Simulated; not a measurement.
# VO3Ba, PBE +U: a self-consistent calculation at fixed positions

Program: an electronic-structure code (development build), plane waves with its own PAW datasets. The cell is a known structure type with other elements put in, at an estimated volume. It was generated, and needn't be a real material.

## Input

Lengths are in Å, energies in eV and positions fractional. Keys for the starting density, mixing and convergence are left out.

```yaml
crystal:
  lattice:
    - [3.83696331, 0.0, 0.0]
    - [0.0, 3.83696331, 0.0]
    - [0.0, 0.0, 3.83696331]
  atoms:
    - { symbol: V, position: [0.0, 0.0, 0.0], spin: 1.0 }
    - { symbol: O, position: [0.5, 0.0, 0.0] }
    - { symbol: O, position: [0.0, 0.5, 0.0] }
    - { symbol: O, position: [0.0, 0.0, 0.5] }
    - { symbol: Ba, position: [0.5, 0.5, 0.5] }
kpoints:
  mp_grid: { grid: [5, 5, 5], shift: [0.0, 0.0, 0.0] }
magnetization:
  spin_polarized: true
scf:
  occupations: { method: fermi_dirac }
hamiltonian:
  pseudopotentials: { kind: paw }
  xc: pbe
  hubbard:
    projectors: all-electron-ortho-atomic
    sites: [{ species: V, l: d, u_eff: 4.37 }]
basis:
  ecutwfc: 420
```

## Result

- Free energy: -10565.5893 eV per cell, -2113.1179 eV per atom (its zero depends on the PAW datasets)
- Energy extrapolated to zero smearing: -10565.5829 eV per cell
- Valence electrons: 41
- k-points at the start of the run: 63 (the crystal's symmetry wasn't imposed)
- Spin: collinear
- Total spin moment of the cell: about 1.0 μB

Electrons near each atom are the smooth valence density's integral over a sphere (radii in Å: V 1.40, O 0.95, Ba 1.40). The spheres may overlap, only waves up to 11 Å⁻¹ are summed, and the values aren't ionic charges. The spin moments are the program's own, from other spheres that don't overlap.

| Atom | Electrons | Spin moment, μB |
|---|---|---|
| V 1 | 13.47 | 0.86 |
| O 2 | 5.79 | -0.04 |
| O 3 | 5.79 | -0.04 |
| O 4 | 5.79 | -0.04 |
| Ba 5 | 7.56 | 0.00 |

Eigenvalues of the Hubbard occupation matrices (spin up; spin down):

- V 1 3d: 0.27 0.27 0.33 0.33 0.96; 0.13 0.17 0.17 0.29 0.29

Long-wave Fourier components of the smooth valence density, as its integral over the cell times exp(-iG·r), in electrons:

| h k l | d, Å | Re | Im |
|---|---|---|---|
| 0 0 1 | 3.837 | 9.47 | 0.00 |
| 0 1 0 | 3.837 | 9.47 | 0.00 |
| 1 0 0 | 3.837 | 9.47 | 0.00 |
| 0 1 1 | 2.713 | 6.09 | 0.00 |
| 0 1 -1 | 2.713 | 6.19 | 0.00 |
| 1 0 1 | 2.713 | 6.09 | 0.00 |
| 1 0 -1 | 2.713 | 6.19 | 0.00 |
| 1 1 0 | 2.713 | 6.09 | 0.00 |
| 1 -1 0 | 2.713 | 6.19 | 0.00 |
| 1 1 1 | 2.215 | -5.74 | 0.00 |
| 1 1 -1 | 2.215 | -5.65 | 0.00 |
| 1 -1 1 | 2.215 | -5.65 | 0.00 |
| 1 -1 -1 | 2.215 | -5.65 | 0.00 |
| 0 0 2 | 1.919 | 14.7 | 0.00 |

This state isn't known to be the ground state.
